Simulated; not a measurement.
# Br6Cs2U, PBE: a self-consistent calculation at fixed positions

Program: an electronic-structure code (development build), plane waves with its own PAW datasets. The cell matches entry 1530946 of the Crystallography Open Database, at 1.040 times its volume per atom.

## Input

Lengths are in Å, energies in eV and positions fractional. Keys for the starting density, mixing and convergence are left out.

```yaml
crystal:
  lattice:
    - [0.0, 5.607969, 5.607969]
    - [5.607969, 0.0, 5.607969]
    - [5.607969, 5.607969, 0.0]
  atoms:
    - { symbol: Br, position: [0.75, 0.25, 0.25] }
    - { symbol: Br, position: [0.25, 0.75, 0.25] }
    - { symbol: Br, position: [0.25, 0.75, 0.75] }
    - { symbol: Br, position: [0.75, 0.25, 0.75] }
    - { symbol: Br, position: [0.25, 0.25, 0.75] }
    - { symbol: Br, position: [0.75, 0.75, 0.25] }
    - { symbol: Cs, position: [0.25, 0.25, 0.25] }
    - { symbol: Cs, position: [0.75, 0.75, 0.75] }
    - { symbol: U, position: [0.0, 0.0, 0.0] }
kpoints:
  mp_grid: { grid: [3, 3, 3], shift: [0.0, 0.0, 0.0] }
magnetization:
  spin_polarized: false
scf:
  occupations: { method: fermi_dirac }
  lower_state_search: "off"
hamiltonian:
  pseudopotentials: { kind: paw }
  xc: pbe
basis:
  ecutwfc: 420
```

## Result

- Free energy: -42145.4375 eV per cell, -4682.8264 eV per atom (its zero depends on the PAW datasets)
- Energy extrapolated to zero smearing: -42145.1840 eV per cell
- Valence electrons: 74
- k-points at the start of the run: 4
- Spin: not polarised

Electrons near each atom are the smooth valence density's integral over a sphere (radii in Å: Br 1.40, Cs 1.40, U 1.40). The spheres may overlap, only waves up to 11 Å⁻¹ are summed, and the values aren't ionic charges.

| Atom | Electrons |
|---|---|
| Br 1 | 6.09 |
| Br 2 | 6.09 |
| Br 3 | 6.09 |
| Br 4 | 6.09 |
| Br 5 | 6.09 |
| Br 6 | 6.09 |
| Cs 7 | 6.67 |
| Cs 8 | 6.67 |
| U 9 | 10.83 |

Long-wave Fourier components of the smooth valence density, as the integral over the cell of the density times exp(-iG·r), in electrons:

| h k l | d, Å | Re | Im |
|---|---|---|---|
| 0 0 1 | 6.476 | 11.0 | 0.00 |
| 0 1 0 | 6.476 | 11.0 | 0.00 |
| 1 0 0 | 6.476 | 11.0 | 0.00 |
| 1 1 1 | 6.476 | 11.0 | 0.00 |
| 0 1 1 | 5.608 | 8.76 | 0.00 |
| 1 0 1 | 5.608 | 8.76 | 0.00 |
| 1 1 0 | 5.608 | 8.76 | 0.00 |
| 0 1 -1 | 3.965 | 8.46 | 0.00 |
| 1 0 -1 | 3.965 | 8.46 | 0.00 |
| 1 1 2 | 3.965 | 8.46 | 0.00 |
| 1 2 1 | 3.965 | 8.46 | 0.00 |
| 1 -1 0 | 3.965 | 8.46 | 0.00 |
| 2 1 1 | 3.965 | 8.46 | 0.00 |
| 0 1 2 | 3.382 | 6.48 | 0.00 |

This state isn't known to be the ground state.
